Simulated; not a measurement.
# Bi6Ge2, r2SCAN: a self-consistent calculation at fixed positions

Program: an electronic-structure code (development build), plane waves with its own PAW datasets. The cell is a known structure type with other elements put in, then strained and with its atoms displaced. It was generated, and needn't be a real material.

## Input

Lengths are in Å, energies in eV and positions fractional. Keys for the starting density, mixing and convergence are left out.

```yaml
crystal:
  lattice:
    - [6.612745, 0.003899, -0.021578]
    - [0.003123, 5.341965, -0.015226]
    - [-0.018744, -0.016513, 5.808066]
  atoms:
    - { symbol: Bi, position: [0.977595, 0.2687, 0.656437] }
    - { symbol: Bi, position: [0.570801, 0.232188, 0.637718] }
    - { symbol: Bi, position: [0.453953, 0.698612, 0.331705] }
    - { symbol: Bi, position: [0.99184, 0.745104, 0.284707] }
    - { symbol: Bi, position: [0.251672, 0.767115, 0.761118] }
    - { symbol: Bi, position: [0.727311, 0.286355, 0.148754] }
    - { symbol: Ge, position: [0.294934, 0.279029, 0.170351] }
    - { symbol: Ge, position: [0.731887, 0.783347, 0.803932] }
kpoints:
  mp_grid: { grid: [3, 4, 3], shift: [0.0, 0.0, 0.0] }
magnetization:
  spin_polarized: false
scf:
  occupations: { method: tetrahedron }
  lower_state_search: "off"
hamiltonian:
  pseudopotentials: { kind: paw }
  xc: r2scan
basis:
  ecutwfc: 500
```

## Result

- Free energy: -83066.5738 eV per cell, -10383.3217 eV per atom (its zero depends on the PAW datasets)
- Valence electrons: 118
- k-points at the start of the run: 19
- Spin: not polarised

Electrons near each atom are the smooth valence density's integral over a sphere (radii in Å: Bi 1.40, Ge 1.40). The spheres may overlap, only waves up to 11 Å⁻¹ are summed, and the values aren't ionic charges.

| Atom | Electrons |
|---|---|
| Bi 1 | 12.92 |
| Bi 2 | 13.01 |
| Bi 3 | 13.01 |
| Bi 4 | 12.82 |
| Bi 5 | 12.87 |
| Bi 6 | 12.92 |
| Ge 7 | 12.77 |
| Ge 8 | 12.72 |

Long-wave Fourier components of the smooth valence density, as its integral over the cell times exp(-iG·r), in electrons:

| h k l | d, Å | Re | Im |
|---|---|---|---|
| 1 0 0 | 6.613 | -5.31 | 4.58 |
| 0 0 1 | 5.808 | -5.23 | 0.05 |
| 0 1 0 | 5.342 | -5.29 | -0.27 |
| 1 0 -1 | 4.378 | 8.30 | -1.05 |
| 1 0 1 | 4.350 | -7.80 | 4.28 |
| 1 1 0 | 4.158 | 8.19 | 5.28 |
| 1 -1 0 | 4.153 | -5.76 | -1.09 |
| 0 1 -1 | 3.943 | 3.63 | -11.4 |
| 0 1 1 | 3.921 | -3.47 | 8.15 |
| 1 1 -1 | 3.394 | -13.2 | 4.42 |
| 1 -1 1 | 3.379 | -1.27 | -11.5 |
| 1 -1 -1 | 3.378 | 14.8 | 4.12 |
| 1 1 1 | 3.367 | 0.51 | 1.89 |
| 2 0 0 | 3.306 | -5.75 | 2.19 |

This state isn't known to be the ground state.
